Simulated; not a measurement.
# Rb2O, r2SCAN: a self-consistent calculation at fixed positions

Program: an electronic-structure code (development build), plane waves with its own PAW datasets. The cell matches entry 9009067 of the Crystallography Open Database, at 1.038 times its volume per atom.

## Input

Lengths are in Å, energies in eV and positions fractional. Keys for the starting density, mixing and convergence are left out.

```yaml
crystal:
  lattice:
    - [0.0, 3.412223, 3.412223]
    - [3.412223, 0.0, 3.412223]
    - [3.412223, 3.412223, 0.0]
  atoms:
    - { symbol: Rb, position: [0.25, 0.25, 0.25] }
    - { symbol: Rb, position: [0.75, 0.75, 0.75] }
    - { symbol: O, position: [0.0, 0.0, 0.0] }
kpoints:
  mp_grid: { grid: [5, 5, 5], shift: [0.0, 0.0, 0.0] }
magnetization:
  spin_polarized: false
scf:
  occupations: { method: tetrahedron }
  lower_state_search: "off"
hamiltonian:
  pseudopotentials: { kind: paw }
  xc: r2scan
basis:
  ecutwfc: 500
```

## Result

- Free energy: -7125.1472 eV per cell, -2375.0491 eV per atom (its zero depends on the PAW datasets)
- Valence electrons: 24
- k-points at the start of the run: 10
- Spin: not polarised

Electrons near each atom are the smooth valence density's integral over a sphere (radii in Å: Rb 1.40, O 0.95). The spheres may overlap, only waves up to 11 Å⁻¹ are summed, and the values aren't ionic charges.

| Atom | Electrons |
|---|---|
| Rb 1 | 7.51 |
| Rb 2 | 7.51 |
| O 3 | 5.53 |

Long-wave Fourier components of the smooth valence density, as its integral over the cell times exp(-iG·r), in electrons:

| h k l | d, Å | Re | Im |
|---|---|---|---|
| 0 0 1 | 3.940 | 5.53 | 0.00 |
| 0 1 0 | 3.940 | 5.53 | 0.00 |
| 1 0 0 | 3.940 | 5.53 | 0.00 |
| 1 1 1 | 3.940 | 5.53 | 0.00 |
| 0 1 1 | 3.412 | -4.68 | 0.00 |
| 1 0 1 | 3.412 | -4.68 | 0.00 |
| 1 1 0 | 3.412 | -4.68 | 0.00 |
| 0 1 -1 | 2.413 | 9.60 | 0.00 |
| 1 0 -1 | 2.413 | 9.60 | 0.00 |
| 1 1 2 | 2.413 | 9.60 | 0.00 |
| 1 -1 0 | 2.413 | 9.60 | 0.00 |
| 1 2 1 | 2.413 | 9.60 | 0.00 |
| 2 1 1 | 2.413 | 9.60 | 0.00 |
| 0 1 2 | 2.058 | 3.04 | 0.00 |

This state isn't known to be the ground state.
